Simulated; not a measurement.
# S4Nb2Sn2, a composed functional: a self-consistent calculation at fixed positions

Program: an electronic-structure code (development build), plane waves with its own PAW datasets. The cell matches entry 1524323 of the Crystallography Open Database, at 1.035 times its volume per atom.

## Input

Lengths are in Å, energies in eV and positions fractional. Keys for the starting density, mixing and convergence are left out.

```yaml
crystal:
  lattice:
    - [3.362756, 0.0, 0.0]
    - [-1.681378, 2.912233, 0.0]
    - [0.0, 0.0, 17.572522]
  atoms:
    - { symbol: S, position: [0.0, 0.0, 0.16] }
    - { symbol: S, position: [0.0, 0.0, 0.66] }
    - { symbol: S, position: [0.0, 0.0, 0.34] }
    - { symbol: S, position: [0.0, 0.0, 0.84] }
    - { symbol: Nb, position: [0.3333, 0.6667, 0.25] }
    - { symbol: Nb, position: [0.6666, 0.3333, 0.75] }
    - { symbol: Sn, position: [0.0, 0.0, 0.0] }
    - { symbol: Sn, position: [0.0, 0.0, 0.5] }
kpoints:
  mp_grid: { grid: [4, 4, 1], shift: [0, 0, 0] }
magnetization:
  spin_polarized: false
scf:
  occupations: { method: fermi_dirac }
hamiltonian:
  pseudopotentials: { kind: paw }
  xc:
    exchange: pbe
    correlation: pbe
    exx: [{ coeff: 0.239, omega: 0.717 }, { coeff: 0.039 }]
basis:
  ecutwfc: 420
```

## Result

The hybrid ran on the mesh above. Its free energy and density were then corrected to a 6×6×1 mesh, by adding the change that a PBE run showed between the two meshes.

- Free energy: -24781.7482 eV per cell, -3097.7185 eV per atom (its zero depends on the PAW datasets)
- Valence electrons: 78
- k-points at the start of the run: 7
- Spin: not polarised

Electrons near each atom are the smooth valence density's integral over a sphere (radii in Å: S 1.32, Nb 1.40, Sn 1.40). The spheres may overlap, only waves up to 11 Å⁻¹ are summed, and the values aren't ionic charges.

| Atom | Electrons |
|---|---|
| S 1 | 5.47 |
| S 2 | 5.47 |
| S 3 | 5.47 |
| S 4 | 5.47 |
| Nb 5 | 11.39 |
| Nb 6 | 11.39 |
| Sn 7 | 12.05 |
| Sn 8 | 12.05 |

Long-wave Fourier components of the smooth valence density, as its integral over the cell times exp(-iG·r), in electrons:

| h k l | d, Å | Re | Im |
|---|---|---|---|
| 0 0 2 | 8.786 | -7.29 | 0.00 |
| 0 0 4 | 4.393 | 29.0 | 0.00 |
| 0 0 6 | 2.929 | 12.8 | 0.00 |
| 0 1 0 | 2.912 | 19.1 | 0.00 |
| 1 0 0 | 2.912 | 19.1 | 0.00 |
| 1 -1 0 | 2.912 | 19.1 | 0.00 |
| 0 1 1 | 2.873 | 11.1 | 0.00 |
| 0 1 -1 | 2.873 | -11.1 | 0.00 |
| 1 0 1 | 2.873 | -11.1 | 0.00 |
| 1 0 -1 | 2.873 | 11.1 | 0.00 |
| 1 -1 1 | 2.873 | 11.1 | 0.00 |
| 1 -1 -1 | 2.873 | -11.1 | 0.00 |
| 0 1 2 | 2.764 | 17.3 | 0.00 |
| 0 1 -2 | 2.764 | 17.3 | 0.00 |

This state isn't known to be the ground state.
